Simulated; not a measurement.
# Pb2Ni3S2, r2SCAN +U with spin-orbit coupling: a self-consistent calculation at fixed positions

Program: an electronic-structure code (development build), plane waves with its own PAW datasets. The cell is strained, with displaced atoms. It was generated, and needn't be a real material.

## Input

Lengths are in Å, energies in eV and positions fractional. Keys for the starting density, mixing and convergence are left out.

```yaml
crystal:
  lattice:
    - [2.870406, -1.626919, -4.599859]
    - [0.028263, 3.242397, -4.578503]
    - [2.803552, 1.620955, 4.561027]
  atoms:
    - { symbol: Pb, position: [0.994144, 0.052031, 0.049129] }
    - { symbol: Pb, position: [0.555566, 0.505177, 0.55254] }
    - { symbol: Ni, position: [0.492324, 0.989332, 0.48848], spin: 2, spin_axis: [0.50119, 0.28978, 0.81537] }
    - { symbol: Ni, position: [0.989467, 0.506754, 0.490774], spin: -2, spin_axis: [0.50119, 0.28978, 0.81537] }
    - { symbol: Ni, position: [0.061087, 0.985578, 0.473836], spin: 2, spin_axis: [0.50119, 0.28978, 0.81537] }
    - { symbol: S, position: [0.242298, 0.331353, 0.900661] }
    - { symbol: S, position: [0.693701, 0.732421, 0.147344] }
kpoints:
  mp_grid: { grid: [4, 4, 4], shift: [0.5, 0.0, 0.0] }
magnetization:
  noncollinear: true
  spin_orbit: true
scf:
  occupations: { method: fermi_dirac }
hamiltonian:
  pseudopotentials: { kind: paw_fr }
  xc: r2scan
  hubbard:
    projectors: all-electron-ortho-atomic
    sites: [{ species: Ni, l: d, u_eff: 3.71 }]
basis:
  ecutwfc: 500
```

## Result

- Free energy: -43113.6938 eV per cell, -6159.0991 eV per atom (its zero depends on the PAW datasets)
- Energy extrapolated to zero smearing: -43113.6571 eV per cell
- Valence electrons: 94
- k-points at the start of the run: 64
- Spin: spinor wavefunctions
- Total spin moment of the cell: about (0.4, 0.3, 0.7) μB

Electrons near each atom are the smooth valence density's integral over a sphere (radii in Å: Pb 1.40, Ni 1.38, S 1.32). The spheres may overlap, only waves up to 11 Å⁻¹ are summed, and the values aren't ionic charges. The spin moments are the program's own, under a smooth weight round each atom that overlaps its neighbours', so an atom can show some of a neighbour's spin and they needn't add up to the total.

| Atom | Electrons | Spin moment (x, y, z), μB |
|---|---|---|
| Pb 1 | 12.12 | 0.00, 0.00, 0.00 |
| Pb 2 | 12.07 | 0.00, 0.00, -0.01 |
| Ni 3 | 17.64 | 0.40, 0.23, 0.65 |
| Ni 4 | 17.65 | -0.35, -0.20, -0.57 |
| Ni 5 | 17.66 | 0.41, 0.24, 0.67 |
| S 6 | 5.30 | -0.01, 0.00, -0.01 |
| S 7 | 5.46 | 0.00, 0.00, 0.00 |

Eigenvalues of the Hubbard occupation matrices (spin and orbital together):

- Ni 3 3d: 0.21 0.91 0.93 0.95 0.95 0.97 0.97 0.98 0.98 0.98
- Ni 4 3d: 0.28 0.90 0.93 0.94 0.95 0.97 0.97 0.98 0.98 0.98
- Ni 5 3d: 0.19 0.91 0.92 0.95 0.96 0.97 0.97 0.98 0.98 0.98

Long-wave Fourier components of the smooth valence density, as its integral over the cell times exp(-iG·r), in electrons:

| h k l | d, Å | Re | Im |
|---|---|---|---|
| 1 0 0 | 4.638 | 14.0 | -2.00 |
| 0 0 1 | 4.596 | -41.1 | -5.37 |
| 0 1 0 | 4.586 | 12.6 | 0.67 |
| 1 1 -1 | 4.580 | 14.7 | 7.48 |
| 1 1 0 | 4.009 | -4.61 | -12.8 |
| 1 0 -1 | 3.972 | -0.22 | 8.36 |
| 0 1 -1 | 3.969 | -3.32 | 2.60 |
| 1 0 1 | 2.837 | 2.01 | -3.32 |
| 2 1 -1 | 2.830 | 9.09 | 8.43 |
| 1 -1 0 | 2.819 | 2.80 | -5.08 |
| 0 1 1 | 2.814 | 1.39 | -12.3 |
| 1 2 -1 | 2.805 | 5.75 | 4.32 |
| 1 1 -2 | 2.797 | -0.58 | -1.37 |
| 2 1 0 | 2.427 | 12.5 | -4.01 |

This state isn't known to be the ground state.
